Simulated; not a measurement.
# O6Bi2Ag2, r2SCAN: a self-consistent calculation at fixed positions

Program: an electronic-structure code (development build), plane waves with its own PAW datasets. The cell matches entry 1509237 of the Crystallography Open Database, at 0.986 times its volume per atom.

## Input

Lengths are in Å, energies in eV and positions fractional. Keys for the starting density, mixing and convergence are left out.

```yaml
crystal:
  lattice:
    - [5.614344, 0.0, 0.0]
    - [-2.807172, 4.862165, 0.0]
    - [0.0, -3.24144, 5.347282]
  atoms:
    - { symbol: O, position: [0.5375, 0.479, 0.7815] }
    - { symbol: O, position: [0.3025, 0.84, 0.7815] }
    - { symbol: O, position: [0.9415, 0.244, 0.7815] }
    - { symbol: O, position: [0.4625, 0.521, 0.2185] }
    - { symbol: O, position: [0.6975, 0.16, 0.2185] }
    - { symbol: O, position: [0.0585, 0.756, 0.2185] }
    - { symbol: Bi, position: [0.3404, 0.6808, 0.0212] }
    - { symbol: Bi, position: [0.6596, 0.3192, 0.9788] }
    - { symbol: Ag, position: [0.1312, 0.2624, 0.3936] }
    - { symbol: Ag, position: [0.8688, 0.7376, 0.6064] }
kpoints:
  mp_grid: { grid: [4, 4, 4], shift: [0.0, 0.0, 0.0] }
magnetization:
  spin_polarized: false
scf:
  occupations: { method: fermi_dirac }
  lower_state_search: "off"
hamiltonian:
  pseudopotentials: { kind: paw }
  xc: r2scan
basis:
  ecutwfc: 500
```

## Result

- Free energy: -43432.4394 eV per cell, -4343.2439 eV per atom (its zero depends on the PAW datasets)
- Energy extrapolated to zero smearing: -43432.4236 eV per cell
- Valence electrons: 104
- k-points at the start of the run: 14
- Spin: not polarised

Electrons near each atom are the smooth valence density's integral over a sphere (radii in Å: O 0.95, Bi 1.40, Ag 1.40). The spheres may overlap, only waves up to 11 Å⁻¹ are summed, and the values aren't ionic charges.

| Atom | Electrons |
|---|---|
| O 1 | 5.68 |
| O 2 | 5.68 |
| O 3 | 5.68 |
| O 4 | 5.68 |
| O 5 | 5.68 |
| O 6 | 5.68 |
| Bi 7 | 13.13 |
| Bi 8 | 13.13 |
| Ag 9 | 17.86 |
| Ag 10 | 17.86 |

Long-wave Fourier components of the smooth valence density, as its integral over the cell times exp(-iG·r), in electrons:

| h k l | d, Å | Re | Im |
|---|---|---|---|
| 0 0 1 | 5.347 | 3.72 | 0.00 |
| 0 1 -1 | 4.653 | 5.87 | 0.00 |
| 1 0 0 | 4.653 | 5.87 | 0.00 |
| 1 -1 0 | 4.653 | 5.87 | 0.00 |
| 0 1 0 | 4.158 | -15.2 | 0.00 |
| 1 0 -1 | 4.158 | -15.2 | 0.00 |
| 1 -1 1 | 4.158 | -15.2 | 0.00 |
| 0 1 -2 | 3.094 | -33.4 | 0.00 |
| 1 0 1 | 3.094 | -33.4 | 0.00 |
| 1 -1 -1 | 3.094 | -33.4 | 0.00 |
| 2 -1 0 | 2.807 | 26.8 | 0.00 |
| 1 1 -1 | 2.807 | 26.8 | 0.00 |
| 1 -2 1 | 2.807 | 26.8 | 0.00 |
| 0 1 1 | 2.678 | -15.4 | 0.00 |

This state isn't known to be the ground state.
